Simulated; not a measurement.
# O6La2Co2, PBE: a self-consistent calculation at fixed positions

Program: an electronic-structure code (development build), plane waves with its own PAW datasets. The cell matches entry 1533633 of the Crystallography Open Database, at 0.993 times its volume per atom.

## Input

Lengths are in Å, energies in eV and positions fractional. Keys for the starting density, mixing and convergence are left out.

```yaml
crystal:
  lattice:
    - [-2.74428857, 2.70929262, 3.80610821]
    - [2.6039656, -2.70929262, 3.80610821]
    - [2.74428857, 2.70929262, -3.80610821]
  atoms:
    - { symbol: O, position: [0.6932, 0.25, 0.9432] }
    - { symbol: O, position: [0.3068, 0.75, 0.0568] }
    - { symbol: La, position: [0.25019, 0.25, 0.50019] }
    - { symbol: La, position: [0.74981, 0.75, 0.49981] }
    - { symbol: O, position: [0.2625, 0.2534, 0.0573] }
    - { symbol: O, position: [0.8039, 0.2466, 0.5091] }
    - { symbol: O, position: [0.7375, 0.7466, 0.9427] }
    - { symbol: O, position: [0.1961, 0.7534, 0.4909] }
    - { symbol: Co, position: [0.5, 0.0, 0.0], spin: 3.0 }
    - { symbol: Co, position: [0.0, 0.5, 0.0], spin: -3.0 }
kpoints:
  mp_grid: { grid: [4, 4, 5], shift: [0.5, 0.5, 0.0] }
magnetization:
  spin_polarized: true
scf:
  occupations: { method: gaussian, width: 0.1968 }
hamiltonian:
  pseudopotentials: { kind: paw }
  xc: pbe
basis:
  ecutwfc: 420
```

## Result

- Free energy: -26164.3520 eV per cell, -2616.4352 eV per atom (its zero depends on the PAW datasets)
- Energy extrapolated to zero smearing: -26164.2849 eV per cell
- Valence electrons: 92
- k-points at the start of the run: 40
- Spin: collinear
- Total spin moment of the cell: about -1.9 μB

Electrons near each atom are the smooth valence density's integral over a sphere (radii in Å: O 0.95, La 1.40, Co 1.39). The spheres may overlap, only waves up to 11 Å⁻¹ are summed, and the values aren't ionic charges. The spin moments are the program's own, from other spheres that don't overlap.

| Atom | Electrons | Spin moment, μB |
|---|---|---|
| O 1 | 5.71 | -0.02 |
| O 2 | 5.71 | -0.02 |
| La 3 | 8.26 | 0.00 |
| La 4 | 8.26 | 0.00 |
| O 5 | 5.71 | -0.02 |
| O 6 | 5.71 | -0.03 |
| O 7 | 5.71 | -0.02 |
| O 8 | 5.71 | -0.03 |
| Co 9 | 17.78 | -0.83 |
| Co 10 | 17.78 | -0.81 |

Long-wave Fourier components of the smooth valence density, as the integral over the cell of the density times exp(-iG·r), in electrons:

| h k l | d, Å | Re | Im |
|---|---|---|---|
| 0 1 -1 | 4.414 | -1.04 | 0.00 |
| 1 0 0 | 4.414 | -1.04 | 0.00 |
| 1 1 -1 | 3.806 | -25.7 | 0.00 |
| 0 0 1 | 3.806 | 25.0 | 0.00 |
| 1 -1 0 | 3.806 | -25.0 | 0.00 |
| 1 -1 1 | 2.709 | -21.3 | 0.00 |
| 1 1 -2 | 2.709 | -21.0 | 0.00 |
| 2 0 -1 | 2.709 | 21.0 | 0.00 |
| 0 2 -1 | 2.674 | 22.5 | 0.00 |
| 1 1 0 | 2.674 | -22.5 | 0.00 |
| 1 -1 -1 | 2.674 | -22.4 | 0.00 |
| 0 1 -2 | 2.309 | 0.92 | 0.00 |
| 2 -1 0 | 2.309 | -0.92 | 0.00 |
| 1 0 1 | 2.298 | -10.6 | 0.00 |

This state isn't known to be the ground state.
